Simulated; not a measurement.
# Nb8I4Ni4, a composed functional: a self-consistent calculation at fixed positions

Program: an electronic-structure code (development build), plane waves with its own PAW datasets. The cell is a known structure type with other elements put in, at an estimated volume. It was generated, and needn't be a real material.

## Input

Lengths are in Å, energies in eV and positions fractional. Keys for the starting density, mixing and convergence are left out.

```yaml
crystal:
  lattice:
    - [7.823751, 0.0, 0.0]
    - [0.0, 4.43692, 0.0]
    - [-2.726593, 0.0, 10.513586]
  atoms:
    - { symbol: Nb, position: [0.6378, 0.4971, 0.3535] }
    - { symbol: Nb, position: [0.8622, 0.9971, 0.1465] }
    - { symbol: Nb, position: [0.3622, 0.5029, 0.6465] }
    - { symbol: Nb, position: [0.1378, 0.0029, 0.8535] }
    - { symbol: I, position: [0.2967, 0.8887, 0.3929] }
    - { symbol: I, position: [0.2033, 0.3887, 0.1071] }
    - { symbol: I, position: [0.7033, 0.1113, 0.6071] }
    - { symbol: I, position: [0.7967, 0.6113, 0.8929] }
    - { symbol: Nb, position: [0.9299, 0.2776, 0.3543] }
    - { symbol: Nb, position: [0.5701, 0.7776, 0.1457] }
    - { symbol: Nb, position: [0.0701, 0.7224, 0.6457] }
    - { symbol: Nb, position: [0.4299, 0.2224, 0.8543] }
    - { symbol: Ni, position: [0.4368, 0.1341, 0.2489] }
    - { symbol: Ni, position: [0.0632, 0.6341, 0.2511] }
    - { symbol: Ni, position: [0.5632, 0.8659, 0.7511] }
    - { symbol: Ni, position: [0.9368, 0.3659, 0.7489] }
kpoints:
  mp_grid: { grid: [3, 4, 2], shift: [0.0, 0.0, 0.0] }
magnetization:
  spin_polarized: false
scf:
  occupations: { method: methfessel_paxton, width: 0.1297 }
  lower_state_search: "off"
hamiltonian:
  pseudopotentials: { kind: paw }
  xc: { exchange: r2scan, correlation: pbesol }
basis:
  ecutwfc: 500
```

## Result

- Free energy: -90096.6197 eV per cell, -5631.0387 eV per atom (its zero depends on the PAW datasets)
- Energy extrapolated to zero smearing: -90096.6241 eV per cell
- Valence electrons: 244
- k-points at the start of the run: 12
- Spin: not polarised

Electrons near each atom are the smooth valence density's integral over a sphere (radii in Å: Nb 1.40, I 1.40, Ni 1.38). The spheres may overlap, only waves up to 11 Å⁻¹ are summed, and the values aren't ionic charges.

| Atom | Electrons |
|---|---|
| Nb 1 | 11.56 |
| Nb 2 | 11.56 |
| Nb 3 | 11.56 |
| Nb 4 | 11.56 |
| I 5 | 15.25 |
| I 6 | 15.25 |
| I 7 | 15.25 |
| I 8 | 15.25 |
| Nb 9 | 11.55 |
| Nb 10 | 11.55 |
| Nb 11 | 11.55 |
| Nb 12 | 11.55 |
| Ni 13 | 18.22 |
| Ni 14 | 18.22 |
| Ni 15 | 18.22 |
| Ni 16 | 18.22 |

Long-wave Fourier components of the smooth valence density, as its integral over the cell times exp(-iG·r), in electrons:

| h k l | d, Å | Re | Im |
|---|---|---|---|
| 1 0 -1 | 7.040 | 25.3 | 0.00 |
| 1 0 1 | 5.523 | -13.6 | 0.00 |
| 0 0 2 | 5.257 | -75.1 | 0.00 |
| 0 1 1 | 4.088 | -4.08 | 0.00 |
| 0 1 -1 | 4.088 | -4.08 | 0.00 |
| 1 1 0 | 3.828 | -31.3 | 0.00 |
| 1 -1 0 | 3.828 | -31.3 | 0.00 |
| 2 0 0 | 3.787 | 17.9 | 0.00 |
| 1 1 -1 | 3.754 | -44.5 | 0.00 |
| 1 -1 -1 | 3.754 | 44.5 | 0.00 |
| 1 0 -3 | 3.537 | 5.97 | 0.00 |
| 2 0 -2 | 3.520 | -35.6 | 0.00 |
| 1 1 1 | 3.459 | -17.5 | 0.00 |
| 1 -1 1 | 3.459 | 17.5 | 0.00 |

This state isn't known to be the ground state.
